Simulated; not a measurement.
# Be2O2, a composed functional: a self-consistent calculation at fixed positions

Program: an electronic-structure code (development build), plane waves with its own PAW datasets. The cell matches entry 9015805 of the Crystallography Open Database, at 1.006 times its volume per atom.

## Input

Lengths are in Å, energies in eV and positions fractional. Keys for the starting density, mixing and convergence are left out.

```yaml
crystal:
  lattice:
    - [2.68784985, 0.0, 0.0]
    - [-1.34392493, 2.3277431, 0.0]
    - [0.0, 0.0, 4.36118042]
  atoms:
    - { symbol: Be, position: [0.33333, 0.66667, 0.0] }
    - { symbol: Be, position: [0.66666, 0.33333, 0.5] }
    - { symbol: O, position: [0.33333, 0.66667, 0.3799] }
    - { symbol: O, position: [0.66666, 0.33333, 0.8799] }
kpoints:
  mp_grid: { grid: [8, 8, 4], shift: [0.0, 0.0, 0.0] }
magnetization:
  spin_polarized: false
scf:
  occupations: { method: cold, width: 0.13 }
  lower_state_search: "off"
hamiltonian:
  pseudopotentials: { kind: paw }
  xc:
    exchange: { pbe: { weight: 1.0, kappa: 0.91, mu: 0.1379 } }
    correlation: pbe
basis:
  ecutwfc: 420
```

## Result

- Free energy: -1308.8293 eV per cell, -327.2073 eV per atom (its zero depends on the PAW datasets)
- Energy extrapolated to zero smearing: -1308.8293 eV per cell
- Valence electrons: 16
- k-points at the start of the run: 30
- Spin: not polarised

Electrons near each atom are the smooth valence density's integral over a sphere (radii in Å: Be 1.31, O 0.95). The spheres may overlap, only waves up to 11 Å⁻¹ are summed, and the values aren't ionic charges.

| Atom | Electrons |
|---|---|
| Be 1 | 4.52 |
| Be 2 | 4.52 |
| O 3 | 5.92 |
| O 4 | 5.92 |

Long-wave Fourier components of the smooth valence density, as its integral over the cell times exp(-iG·r), in electrons:

| h k l | d, Å | Re | Im |
|---|---|---|---|
| 0 1 0 | 2.328 | -3.95 | 0.00 |
| 1 -1 0 | 2.328 | -3.95 | 0.00 |
| 1 0 0 | 2.328 | -3.95 | 0.00 |
| 0 0 2 | 2.181 | 0.78 | 6.89 |
| 0 1 1 | 2.054 | 3.79 | -3.80 |
| 0 1 -1 | 2.054 | -3.79 | -3.80 |
| 1 -1 1 | 2.054 | 3.79 | -3.80 |
| 1 -1 -1 | 2.054 | -3.79 | -3.80 |
| 1 0 1 | 2.054 | -3.79 | 3.80 |
| 1 0 -1 | 2.054 | 3.79 | 3.80 |
| 0 1 2 | 1.591 | -0.13 | -2.05 |
| 0 1 -2 | 1.591 | -0.13 | 2.05 |
| 1 0 2 | 1.591 | -0.13 | -2.05 |
| 1 0 -2 | 1.591 | -0.13 | 2.05 |

This state isn't known to be the ground state.
